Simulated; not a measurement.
# Sc4Pt6Si4, r2SCAN: a self-consistent calculation at fixed positions

Program: an electronic-structure code (development build), plane waves with its own PAW datasets. The cell is strained, with displaced atoms. It was generated, and needn't be a real material.

## Input

Lengths are in Å, energies in eV and positions fractional. Keys for the starting density, mixing and convergence are left out.

```yaml
crystal:
  lattice:
    - [6.718491, -0.025756, -0.014135]
    - [-0.035214, 8.421424, 0.074956]
    - [-0.008978, 0.03482, 3.881304]
  atoms:
    - { symbol: Sc, position: [0.377337, 0.175384, 0.041489] }
    - { symbol: Sc, position: [0.612955, 0.851511, 0.002788] }
    - { symbol: Sc, position: [0.86755, 0.346692, 0.978127] }
    - { symbol: Sc, position: [0.06213, 0.657155, 0.981963] }
    - { symbol: Pt, position: [0.194766, 0.413393, 0.412533] }
    - { symbol: Pt, position: [0.790037, 0.589589, 0.474496] }
    - { symbol: Pt, position: [0.690252, 0.051289, 0.501341] }
    - { symbol: Pt, position: [0.286219, 0.906603, 0.516902] }
    - { symbol: Pt, position: [0.013223, 0.993245, 0.017491] }
    - { symbol: Pt, position: [0.531169, 0.509337, 0.993239] }
    - { symbol: Si, position: [0.067577, 0.157268, 0.496997] }
    - { symbol: Si, position: [0.928472, 0.849319, 0.495223] }
    - { symbol: Si, position: [0.59243, 0.369747, 0.484711] }
    - { symbol: Si, position: [0.415449, 0.647161, 0.454417] }
kpoints:
  mp_grid: { grid: [3, 2, 5], shift: [0.0, 0.5, 0.0] }
magnetization:
  spin_polarized: false
scf:
  occupations: { method: fermi_dirac }
  lower_state_search: "off"
hamiltonian:
  pseudopotentials: { kind: paw }
  xc: r2scan
basis:
  ecutwfc: 500
```

## Result

- Free energy: -86353.7240 eV per cell, -6168.1231 eV per atom (its zero depends on the PAW datasets)
- Energy extrapolated to zero smearing: -86353.6625 eV per cell
- Valence electrons: 168
- k-points at the start of the run: 15
- Spin: not polarised

Electrons near each atom are the smooth valence density's integral over a sphere (radii in Å: Sc 1.40, Pt 1.40, Si 1.40). The spheres may overlap, only waves up to 11 Å⁻¹ are summed, and the values aren't ionic charges.

| Atom | Electrons |
|---|---|
| Sc 1 | 9.55 |
| Sc 2 | 9.71 |
| Sc 3 | 9.71 |
| Sc 4 | 9.71 |
| Pt 5 | 17.23 |
| Pt 6 | 17.51 |
| Pt 7 | 17.21 |
| Pt 8 | 17.25 |
| Pt 9 | 17.53 |
| Pt 10 | 17.65 |
| Si 11 | 4.01 |
| Si 12 | 4.43 |
| Si 13 | 4.30 |
| Si 14 | 4.08 |

Long-wave Fourier components of the smooth valence density, as its integral over the cell times exp(-iG·r), in electrons:

| h k l | d, Å | Re | Im |
|---|---|---|---|
| 0 1 0 | 8.420 | 0.12 | 5.37 |
| 1 0 0 | 6.718 | 1.74 | 4.76 |
| 1 -1 0 | 5.272 | 9.26 | -5.62 |
| 1 1 0 | 5.231 | 0.52 | -3.78 |
| 0 2 0 | 4.210 | 40.9 | 5.39 |
| 0 0 1 | 3.881 | -1.64 | -9.45 |
| 1 -2 0 | 3.580 | -22.5 | 5.94 |
| 1 2 0 | 3.555 | 19.4 | 7.74 |
| 0 1 1 | 3.549 | -7.27 | 1.92 |
| 0 1 -1 | 3.501 | 1.09 | -7.96 |
| 1 0 -1 | 3.367 | 6.33 | 3.78 |
| 2 0 0 | 3.359 | -7.72 | -9.30 |
| 1 0 1 | 3.354 | -3.31 | 0.49 |
| 1 -1 -1 | 3.147 | 17.1 | 0.48 |

This state isn't known to be the ground state.
